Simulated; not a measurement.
# Eu4Sb4Ag4, PBE: a self-consistent calculation at fixed positions

Program: an electronic-structure code (development build), plane waves with its own PAW datasets. The cell is a known structure type with other elements put in, then strained and with its atoms displaced. It was generated, and needn't be a real material.

## Input

Lengths are in Å, energies in eV and positions fractional. Keys for the starting density, mixing and convergence are left out.

```yaml
crystal:
  lattice:
    - [8.110889, -0.155778, -0.052927]
    - [-0.092764, 4.618236, -0.042842]
    - [-0.05763, -0.078339, 8.98035]
  atoms:
    - { symbol: Eu, position: [0.003529, 0.166002, 0.677397] }
    - { symbol: Eu, position: [0.460057, 0.818236, 0.196734] }
    - { symbol: Eu, position: [0.524632, 0.226247, 0.781237] }
    - { symbol: Eu, position: [0.992746, 0.745034, 0.317257] }
    - { symbol: Sb, position: [0.276474, 0.283008, 0.366725] }
    - { symbol: Sb, position: [0.238056, 0.627759, 0.870074] }
    - { symbol: Sb, position: [0.771402, 0.202784, 0.0942] }
    - { symbol: Sb, position: [0.709478, 0.850737, 0.639014] }
    - { symbol: Ag, position: [0.15998, 0.253579, 0.058406] }
    - { symbol: Ag, position: [0.348807, 0.715762, 0.574923] }
    - { symbol: Ag, position: [0.634527, 0.189626, 0.384735] }
    - { symbol: Ag, position: [0.859444, 0.814266, 0.949077] }
kpoints:
  mp_grid: { grid: [3, 4, 2], shift: [0.0, 0.0, 0.5] }
magnetization:
  spin_polarized: false
scf:
  occupations: { method: fermi_dirac }
  lower_state_search: "off"
hamiltonian:
  pseudopotentials: { kind: paw }
  xc: pbe
basis:
  ecutwfc: 420
```

## Result

- Free energy: -91343.4955 eV per cell, -7611.9580 eV per atom (its zero depends on the PAW datasets)
- Energy extrapolated to zero smearing: -91341.6998 eV per cell
- Valence electrons: 204
- k-points at the start of the run: 12
- Spin: not polarised

Electrons near each atom are the smooth valence density's integral over a sphere (radii in Å: Eu 1.40, Sb 1.40, Ag 1.40). The spheres may overlap, only waves up to 11 Å⁻¹ are summed, and the values aren't ionic charges.

| Atom | Electrons |
|---|---|
| Eu 1 | 14.78 |
| Eu 2 | 14.78 |
| Eu 3 | 14.83 |
| Eu 4 | 14.69 |
| Sb 5 | 13.21 |
| Sb 6 | 13.21 |
| Sb 7 | 13.30 |
| Sb 8 | 13.33 |
| Ag 9 | 18.09 |
| Ag 10 | 18.05 |
| Ag 11 | 18.07 |
| Ag 12 | 18.19 |

Long-wave Fourier components of the smooth valence density, as its integral over the cell times exp(-iG·r), in electrons:

| h k l | d, Å | Re | Im |
|---|---|---|---|
| 0 0 1 | 8.979 | 2.11 | -1.47 |
| 1 0 0 | 8.106 | -3.59 | -3.87 |
| 1 0 -1 | 6.057 | 24.0 | 2.32 |
| 1 0 1 | 5.977 | 20.4 | 4.27 |
| 0 1 0 | 4.615 | 21.6 | -4.62 |
| 0 0 2 | 4.489 | -2.21 | -0.90 |
| 0 1 -1 | 4.136 | 8.12 | -3.44 |
| 1 -1 0 | 4.080 | -2.58 | 27.1 |
| 0 1 1 | 4.074 | -11.8 | -5.49 |
| 2 0 0 | 4.053 | -11.6 | 2.62 |
| 1 0 -2 | 3.950 | 10.4 | -1.43 |
| 1 1 0 | 3.944 | 1.32 | 32.4 |
| 1 0 2 | 3.905 | 15.6 | -1.47 |
| 1 -1 1 | 3.728 | 0.41 | 11.7 |

This state isn't known to be the ground state.
